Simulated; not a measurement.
# C4H3Br, PBE: a self-consistent calculation at fixed positions

Program: an electronic-structure code (development build), plane waves with its own PAW datasets. The system is an isolated atom, molecule or cluster in a periodic box.

## Input

Lengths are in Å, energies in eV and positions fractional. Keys for the starting density, mixing and convergence are left out.

```yaml
crystal:
  lattice:
    - [12.459753, 0.0, 0.0]
    - [0.0, 12.68483, 0.0]
    - [0.0, 0.0, 10.625849]
  atoms:
    - { symbol: C, position: [0.619605631, 0.615904508, 0.37093615], spin: 1.0 }
    - { symbol: C, position: [0.580344605, 0.544973056, 0.450450845] }
    - { symbol: C, position: [0.541139591, 0.476556716, 0.528904399] }
    - { symbol: C, position: [0.478000363, 0.379748761, 0.477364343], spin: 1.0 }
    - { symbol: H, position: [0.666314238, 0.684166715, 0.407985875] }
    - { symbol: H, position: [0.556449334, 0.481721602, 0.62906385] }
    - { symbol: Br, position: [0.333685762, 0.422876528, 0.437907989] }
    - { symbol: H, position: [0.479321395, 0.315833285, 0.547055323] }
kpoints:
  mp_grid: { grid: [1, 1, 1], shift: [0.0, 0.0, 0.0] }
magnetization:
  spin_polarized: true
scf:
  occupations: { method: fermi_dirac }
hamiltonian:
  pseudopotentials: { kind: paw }
  xc: pbe
basis:
  ecutwfc: 420
```

## Result

- Free energy: -3828.6117 eV per cell, -478.5765 eV per atom (its zero depends on the PAW datasets)
- Energy extrapolated to zero smearing: -3828.6107 eV per cell
- Valence electrons: 26
- k-points at the start of the run: 1
- Spin: collinear
- Total spin moment of the cell: about 0.0 μB

Electrons near each atom are the smooth valence density's integral over a sphere (radii in Å: C 1.06, H 0.66, Br 1.40). The spheres may overlap, only waves up to 11 Å⁻¹ are summed, and the values aren't ionic charges. The spin moments are the program's own, from other spheres that don't overlap.

| Atom | Electrons | Spin moment, μB |
|---|---|---|
| C 1 | 4.15 | -0.11 |
| C 2 | 4.56 | 0.05 |
| C 3 | 4.61 | -0.07 |
| C 4 | 4.00 | 0.14 |
| H 5 | 0.79 | 0.00 |
| H 6 | 0.86 | 0.01 |
| Br 7 | 6.15 | 0.03 |
| H 8 | 0.86 | 0.00 |

Long-wave Fourier components of the smooth valence density, as its integral over the cell times exp(-iG·r), in electrons:

| h k l | d, Å | Re | Im |
|---|---|---|---|
| 0 1 0 | 12.685 | -20.9 | -2.77 |
| 1 0 0 | 12.460 | -19.5 | 0.20 |
| 0 0 1 | 10.626 | -22.1 | -6.01 |
| 1 1 0 | 8.889 | 9.95 | 2.28 |
| 1 -1 0 | 8.889 | 21.5 | -2.26 |
| 0 1 1 | 8.146 | 19.4 | 7.68 |
| 0 1 -1 | 8.146 | 16.4 | -1.22 |
| 1 0 1 | 8.085 | 17.1 | 3.90 |
| 1 0 -1 | 8.085 | 16.4 | -3.17 |
| 1 1 1 | 6.818 | -10.2 | -2.85 |
| 1 1 -1 | 6.818 | -7.78 | -3.08 |
| 1 -1 1 | 6.818 | -16.8 | -3.00 |
| 1 -1 -1 | 6.818 | -19.5 | 7.53 |
| 0 2 0 | 6.342 | 9.83 | 3.98 |

This state isn't known to be the ground state.
